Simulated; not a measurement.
# Mn2Cr4S8Au, r2SCAN: a self-consistent calculation at fixed positions

Program: an electronic-structure code (development build), plane waves with its own PAW datasets. The cell is a crystal's, with a point defect. It was generated, and needn't be a real material.

## Input

Lengths are in Å, energies in eV and positions fractional. Keys for the starting density, mixing and convergence are left out.

```yaml
crystal:
  lattice:
    - [-0.043396, 5.376191, 5.222916]
    - [5.336457, -0.156037, 5.335558]
    - [4.945552, 5.097927, 0.234868]
  atoms:
    - { symbol: Mn, position: [0.999824, 0.005056, 0.004567] }
    - { symbol: Mn, position: [0.250449, 0.270836, 0.226248] }
    - { symbol: Cr, position: [0.61176, 0.607271, 0.662226] }
    - { symbol: Cr, position: [0.141312, 0.610873, 0.62253] }
    - { symbol: Cr, position: [0.612702, 0.632712, 0.115784] }
    - { symbol: Cr, position: [0.618769, 0.097074, 0.655965] }
    - { symbol: S, position: [0.401909, 0.400221, 0.362643] }
    - { symbol: S, position: [0.423272, 0.861809, 0.853812] }
    - { symbol: S, position: [0.398934, 0.389432, 0.833043] }
    - { symbol: S, position: [0.84624, 0.399943, 0.892986] }
    - { symbol: S, position: [0.855668, 0.382274, 0.373492] }
    - { symbol: S, position: [0.881416, 0.857308, 0.852765] }
    - { symbol: S, position: [0.385462, 0.847409, 0.390578] }
    - { symbol: S, position: [0.855463, 0.865155, 0.398484] }
    - { symbol: Au, position: [0.563832, 0.040174, 0.397795] }
kpoints:
  mp_grid: { grid: [3, 3, 3], shift: [0.0, 0.0, 0.0] }
magnetization:
  spin_polarized: false
scf:
  occupations: { method: fermi_dirac }
  lower_state_search: "off"
hamiltonian:
  pseudopotentials: { kind: paw }
  xc: r2scan
basis:
  ecutwfc: 500
```

## Result

- Free energy: -41743.5236 eV per cell, -2782.9016 eV per atom (its zero depends on the PAW datasets)
- Energy extrapolated to zero smearing: -41743.1135 eV per cell
- Valence electrons: 153
- k-points at the start of the run: 14
- Spin: not polarised

Electrons near each atom are the smooth valence density's integral over a sphere (radii in Å: Mn 1.40, Cr 1.40, S 1.32, Au 1.40). The spheres may overlap, only waves up to 11 Å⁻¹ are summed, and the values aren't ionic charges.

| Atom | Electrons |
|---|---|
| Mn 1 | 14.23 |
| Mn 2 | 14.34 |
| Cr 3 | 13.33 |
| Cr 4 | 13.07 |
| Cr 5 | 13.33 |
| Cr 6 | 13.48 |
| S 7 | 5.54 |
| S 8 | 5.55 |
| S 9 | 5.50 |
| S 10 | 5.35 |
| S 11 | 5.25 |
| S 12 | 5.31 |
| S 13 | 5.39 |
| S 14 | 6.18 |
| Au 15 | 18.71 |

Long-wave Fourier components of the smooth valence density, as its integral over the cell times exp(-iG·r), in electrons:

| h k l | d, Å | Re | Im |
|---|---|---|---|
| 0 1 0 | 6.269 | 7.33 | 2.97 |
| 1 0 0 | 6.082 | -25.6 | 11.9 |
| 1 1 1 | 6.028 | 11.0 | -8.69 |
| 0 0 1 | 5.668 | -12.7 | -0.55 |
| 1 0 1 | 5.300 | 12.0 | 1.65 |
| 1 1 0 | 5.152 | -10.8 | 10.6 |
| 0 1 1 | 5.140 | -16.8 | -6.86 |
| 1 -1 0 | 3.855 | 10.3 | 8.40 |
| 1 2 1 | 3.771 | 37.1 | -6.76 |
| 2 1 1 | 3.746 | 11.1 | 9.74 |
| 0 1 -1 | 3.644 | 14.5 | 7.41 |
| 1 1 2 | 3.544 | 12.4 | -8.88 |
| 1 0 -1 | 3.520 | 28.6 | -4.95 |
| 2 0 1 | 3.259 | 15.1 | 22.3 |

This state isn't known to be the ground state.
